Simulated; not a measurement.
# In3Ce, PBE: a self-consistent calculation at fixed positions

Program: an electronic-structure code (development build), plane waves with its own PAW datasets. The cell is a crystal's, with a point defect. It was generated, and needn't be a real material.

## Input

Lengths are in Å, energies in eV and positions fractional. Keys for the starting density, mixing and convergence are left out.

```yaml
crystal:
  lattice:
    - [4.850439, 0.058141, 0.034268]
    - [0.058141, 4.732781, -0.052639]
    - [0.034268, -0.052639, 4.690999]
  atoms:
    - { symbol: In, position: [0.01235, 0.014856, 0.024563] }
    - { symbol: In, position: [0.025274, 0.506939, 0.527406] }
    - { symbol: Ce, position: [0.509325, 0.011304, 0.530572] }
    - { symbol: In, position: [0.47611, 0.488141, 0.983022] }
kpoints:
  mp_grid: { grid: [4, 4, 4], shift: [0.5, 0.5, 0.0] }
magnetization:
  spin_polarized: false
scf:
  occupations: { method: gaussian, width: 0.058 }
  lower_state_search: "off"
hamiltonian:
  pseudopotentials: { kind: paw }
  xc: pbe
basis:
  ecutwfc: 420
```

## Result

- Free energy: -23370.5524 eV per cell, -5842.6381 eV per atom (its zero depends on the PAW datasets)
- Energy extrapolated to zero smearing: -23370.5462 eV per cell
- Valence electrons: 51
- k-points at the start of the run: 32
- Spin: not polarised

Electrons near each atom are the smooth valence density's integral over a sphere (radii in Å: In 1.40, Ce 1.40). The spheres may overlap, only waves up to 11 Å⁻¹ are summed, and the values aren't ionic charges.

| Atom | Electrons |
|---|---|
| In 1 | 11.43 |
| In 2 | 11.44 |
| Ce 3 | 9.33 |
| In 4 | 11.47 |

Long-wave Fourier components of the smooth valence density, as its integral over the cell times exp(-iG·r), in electrons:

| h k l | d, Å | Re | Im |
|---|---|---|---|
| 1 0 0 | 4.849 | 2.20 | -3.48 |
| 0 1 0 | 4.731 | -2.31 | -1.83 |
| 0 0 1 | 4.690 | 2.42 | 2.76 |
| 1 1 0 | 3.429 | 2.79 | 2.85 |
| 1 0 1 | 3.396 | -2.60 | -2.69 |
| 0 1 -1 | 3.369 | 2.90 | 1.19 |
| 1 0 -1 | 3.346 | -3.04 | 0.91 |
| 1 -1 0 | 3.345 | 3.00 | 1.61 |
| 0 1 1 | 3.294 | 2.88 | -3.85 |
| 1 1 -1 | 2.776 | 24.8 | 0.74 |
| 1 1 1 | 2.760 | 23.3 | -3.72 |
| 1 -1 1 | 2.758 | 24.2 | -2.35 |
| 1 -1 -1 | 2.690 | 23.8 | 2.05 |
| 2 0 0 | 2.425 | 20.4 | -1.33 |

This state isn't known to be the ground state.
